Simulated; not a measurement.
# As8Li4Ca4, PBE: a self-consistent calculation at fixed positions

Program: an electronic-structure code (development build), plane waves with its own PAW datasets. The cell is a known structure type with other elements put in, then strained and with its atoms displaced. It was generated, and needn't be a real material.

## Input

Lengths are in Å, energies in eV and positions fractional. Keys for the starting density, mixing and convergence are left out.

```yaml
crystal:
  lattice:
    - [8.328155, -0.060217, -0.184904]
    - [-0.029325, 4.040828, 0.019277]
    - [-0.246768, 0.052828, 11.309844]
  atoms:
    - { symbol: As, position: [0.663285, 0.273698, 0.666225] }
    - { symbol: As, position: [0.834102, 0.752584, 0.193441] }
    - { symbol: As, position: [0.150618, 0.222383, 0.799282] }
    - { symbol: As, position: [0.303467, 0.752307, 0.308746] }
    - { symbol: Li, position: [0.003045, 0.260844, 0.63285] }
    - { symbol: Li, position: [0.498263, 0.804639, 0.095528] }
    - { symbol: Li, position: [0.452757, 0.293922, 0.889284] }
    - { symbol: Li, position: [0.005602, 0.726361, 0.367284] }
    - { symbol: As, position: [0.194087, 0.225682, 0.446563] }
    - { symbol: As, position: [0.305243, 0.744203, 0.934258] }
    - { symbol: As, position: [0.726943, 0.342733, 0.056869] }
    - { symbol: As, position: [0.755688, 0.829128, 0.589967] }
    - { symbol: Ca, position: [0.141293, 0.201274, 0.141755] }
    - { symbol: Ca, position: [0.352783, 0.754069, 0.631496] }
    - { symbol: Ca, position: [0.59444, 0.274957, 0.383297] }
    - { symbol: Ca, position: [0.845252, 0.745975, 0.880255] }
kpoints:
  mp_grid: { grid: [2, 5, 2], shift: [0.0, 0.5, 0.5] }
magnetization:
  spin_polarized: false
scf:
  occupations: { method: fermi_dirac }
  lower_state_search: "off"
hamiltonian:
  pseudopotentials: { kind: paw }
  xc: pbe
basis:
  ecutwfc: 420
```

## Result

- Free energy: -46943.2155 eV per cell, -2933.9510 eV per atom (its zero depends on the PAW datasets)
- Energy extrapolated to zero smearing: -46943.0746 eV per cell
- Valence electrons: 172
- k-points at the start of the run: 10
- Spin: not polarised

Electrons near each atom are the smooth valence density's integral over a sphere (radii in Å: As 1.40, Li 1.40, Ca 1.40). The spheres may overlap, only waves up to 11 Å⁻¹ are summed, and the values aren't ionic charges.

| Atom | Electrons |
|---|---|
| As 1 | 14.31 |
| As 2 | 14.01 |
| As 3 | 13.94 |
| As 4 | 13.98 |
| Li 5 | 2.88 |
| Li 6 | 2.69 |
| Li 7 | 2.87 |
| Li 8 | 2.81 |
| As 9 | 13.95 |
| As 10 | 13.98 |
| As 11 | 14.05 |
| As 12 | 14.29 |
| Ca 13 | 8.37 |
| Ca 14 | 8.37 |
| Ca 15 | 8.32 |
| Ca 16 | 8.39 |

Long-wave Fourier components of the smooth valence density, as its integral over the cell times exp(-iG·r), in electrons:

| h k l | d, Å | Re | Im |
|---|---|---|---|
| 0 0 1 | 11.301 | -1.97 | 2.92 |
| 1 0 0 | 8.322 | -0.06 | -1.72 |
| 1 0 -1 | 6.846 | 10.6 | 5.90 |
| 1 0 1 | 6.565 | 3.59 | -0.71 |
| 0 0 2 | 5.651 | -2.31 | -6.01 |
| 1 0 -2 | 4.773 | -52.7 | 2.28 |
| 1 0 2 | 4.582 | 36.3 | 4.65 |
| 2 0 0 | 4.161 | -61.2 | -5.72 |
| 0 1 0 | 4.040 | 1.86 | 1.33 |
| 2 0 -1 | 3.961 | -10.2 | 15.9 |
| 2 0 1 | 3.850 | 8.84 | 13.6 |
| 0 1 1 | 3.815 | 3.03 | 10.1 |
| 0 1 -1 | 3.794 | -21.1 | 4.14 |
| 0 0 3 | 3.767 | 7.96 | 7.06 |

This state isn't known to be the ground state.
